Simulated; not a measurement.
# Ta6P5, r2SCAN: a self-consistent calculation at fixed positions

Program: an electronic-structure code (development build), plane waves with its own PAW datasets. The cell is a known structure type with other elements put in, at an estimated volume, with no exact symmetry. It was generated, and needn't be a real material.

## Input

Lengths are in Å, energies in eV and positions fractional. Keys for the starting density, mixing and convergence are left out.

```yaml
crystal:
  lattice:
    - [6.31002671, -0.01530227, 0.05922981]
    - [3.16826656, -5.46869696, 0.01252501]
    - [2.0473765, -0.02370386, -5.73437094]
  atoms:
    - { symbol: Ta, position: [0.930822, 0.672276, 0.19765] }
    - { symbol: Ta, position: [0.416561, 0.667042, 0.755712] }
    - { symbol: Ta, position: [0.112623, 0.322047, 0.760127] }
    - { symbol: Ta, position: [0.596624, 0.304835, 0.251945] }
    - { symbol: P, position: [0.180124, 0.671578, 0.492844] }
    - { symbol: P, position: [0.787818, 0.334705, 0.525683] }
    - { symbol: P, position: [0.353888, 0.325877, 0.995711] }
    - { symbol: P, position: [0.608584, 0.699173, 0.028512] }
    - { symbol: Ta, position: [0.25292, 0.977599, 0.307499] }
    - { symbol: Ta, position: [0.756572, 0.025144, 0.781838] }
    - { symbol: P, position: [0.472041, 0.01853, 0.529864] }
kpoints:
  mp_grid: { grid: [4, 4, 3], shift: [0.5, 0.0, 0.0] }
magnetization:
  spin_polarized: false
scf:
  occupations: { method: cold, width: 0.2961 }
  lower_state_search: "off"
hamiltonian:
  pseudopotentials: { kind: paw }
  xc: r2scan
basis:
  ecutwfc: 500
```

## Result

- Free energy: -63463.3283 eV per cell, -5769.3935 eV per atom (its zero depends on the PAW datasets)
- Energy extrapolated to zero smearing: -63463.3298 eV per cell
- Valence electrons: 103
- k-points at the start of the run: 24
- Spin: not polarised

Electrons near each atom are the smooth valence density's integral over a sphere (radii in Å: Ta 1.40, P 1.39). The spheres may overlap, only waves up to 11 Å⁻¹ are summed, and the values aren't ionic charges.

| Atom | Electrons |
|---|---|
| Ta 1 | 10.98 |
| Ta 2 | 11.32 |
| Ta 3 | 11.19 |
| Ta 4 | 11.20 |
| P 5 | 5.14 |
| P 6 | 5.15 |
| P 7 | 5.28 |
| P 8 | 5.10 |
| Ta 9 | 11.46 |
| Ta 10 | 11.24 |
| P 11 | 5.28 |

Long-wave Fourier components of the smooth valence density, as its integral over the cell times exp(-iG·r), in electrons:

| h k l | d, Å | Re | Im |
|---|---|---|---|
| 0 0 1 | 5.753 | -0.96 | 1.61 |
| 0 1 0 | 5.461 | -0.26 | -1.24 |
| 1 1 0 | 5.239 | 1.36 | 2.81 |
| 1 0 0 | 5.228 | -6.13 | -2.65 |
| 1 1 1 | 4.595 | -4.99 | 5.93 |
| 1 0 1 | 4.568 | 1.64 | 4.79 |
| 0 1 1 | 3.974 | -2.13 | 1.52 |
| 0 1 -1 | 3.948 | -8.01 | 2.58 |
| 1 0 -1 | 3.416 | -1.23 | 5.42 |
| 1 1 -1 | 3.411 | -5.87 | 5.55 |
| 1 2 0 | 3.111 | 3.63 | -0.10 |
| 1 -1 0 | 3.104 | -4.45 | -0.26 |
| 2 1 1 | 3.093 | -6.58 | 0.55 |
| 2 1 0 | 2.981 | -29.9 | 5.82 |

This state isn't known to be the ground state.
